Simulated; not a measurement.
# ReO6Sr2Fe, r2SCAN: a self-consistent calculation at fixed positions

Program: an electronic-structure code (development build), plane waves with its own PAW datasets. The cell is a known structure type with other elements put in, at an estimated volume. It was generated, and needn't be a real material.

## Input

Lengths are in Å, energies in eV and positions fractional. Keys for the starting density, mixing and convergence are left out.

```yaml
crystal:
  lattice:
    - [0.0, 5.58059034, 0.0]
    - [5.58059034, 0.0, 0.0]
    - [2.79029517, 2.79029517, -4.00415007]
  atoms:
    - { symbol: Re, position: [0.5, 0.5, 0.0] }
    - { symbol: O, position: [0.257, 0.257, 0.486] }
    - { symbol: O, position: [0.743, 0.743, 0.514] }
    - { symbol: O, position: [0.2238, 0.2934, 0.0] }
    - { symbol: O, position: [0.2934, 0.7762, 0.0] }
    - { symbol: O, position: [0.7762, 0.7066, 0.0] }
    - { symbol: O, position: [0.7066, 0.2238, 0.0] }
    - { symbol: Sr, position: [0.75, 0.25, 0.5] }
    - { symbol: Sr, position: [0.25, 0.75, 0.5] }
    - { symbol: Fe, position: [0.0, 0.0, 0.0] }
kpoints:
  mp_grid: { grid: [4, 4, 5], shift: [0.0, 0.0, 0.0] }
magnetization:
  spin_polarized: false
scf:
  occupations: { method: fermi_dirac }
  lower_state_search: "off"
hamiltonian:
  pseudopotentials: { kind: paw }
  xc: r2scan
basis:
  ecutwfc: 500
```

## Result

- Free energy: -25895.3317 eV per cell, -2589.5332 eV per atom (its zero depends on the PAW datasets)
- Energy extrapolated to zero smearing: -25895.2222 eV per cell
- Valence electrons: 87
- k-points at the start of the run: 42
- Spin: not polarised

Electrons near each atom are the smooth valence density's integral over a sphere (radii in Å: Re 1.40, O 0.95, Sr 1.40, Fe 1.40). The spheres may overlap, only waves up to 11 Å⁻¹ are summed, and the values aren't ionic charges.

| Atom | Electrons |
|---|---|
| Re 1 | 14.58 |
| O 2 | 5.74 |
| O 3 | 5.74 |
| O 4 | 5.76 |
| O 5 | 5.76 |
| O 6 | 5.76 |
| O 7 | 5.76 |
| Sr 8 | 8.02 |
| Sr 9 | 8.02 |
| Fe 10 | 15.81 |

Long-wave Fourier components of the smooth valence density, as its integral over the cell times exp(-iG·r), in electrons:

| h k l | d, Å | Re | Im |
|---|---|---|---|
| 0 1 0 | 4.579 | 0.87 | 0.00 |
| 1 0 0 | 4.579 | 0.87 | 0.00 |
| 0 1 1 | 4.579 | 0.87 | 0.00 |
| 1 0 1 | 4.579 | 0.87 | 0.00 |
| 0 0 1 | 4.004 | 21.2 | 0.00 |
| 1 1 1 | 3.946 | 20.1 | 0.00 |
| 1 -1 0 | 3.946 | 20.1 | 0.00 |
| 1 1 0 | 2.811 | 17.5 | 0.00 |
| 1 -1 1 | 2.811 | 17.5 | 0.00 |
| 1 -1 -1 | 2.811 | 17.5 | 0.00 |
| 1 1 2 | 2.811 | 17.5 | 0.00 |
| 0 2 1 | 2.790 | 19.9 | 0.00 |
| 2 0 1 | 2.790 | 19.9 | 0.00 |
| 0 1 2 | 2.408 | 3.92 | 0.00 |

This state isn't known to be the ground state.
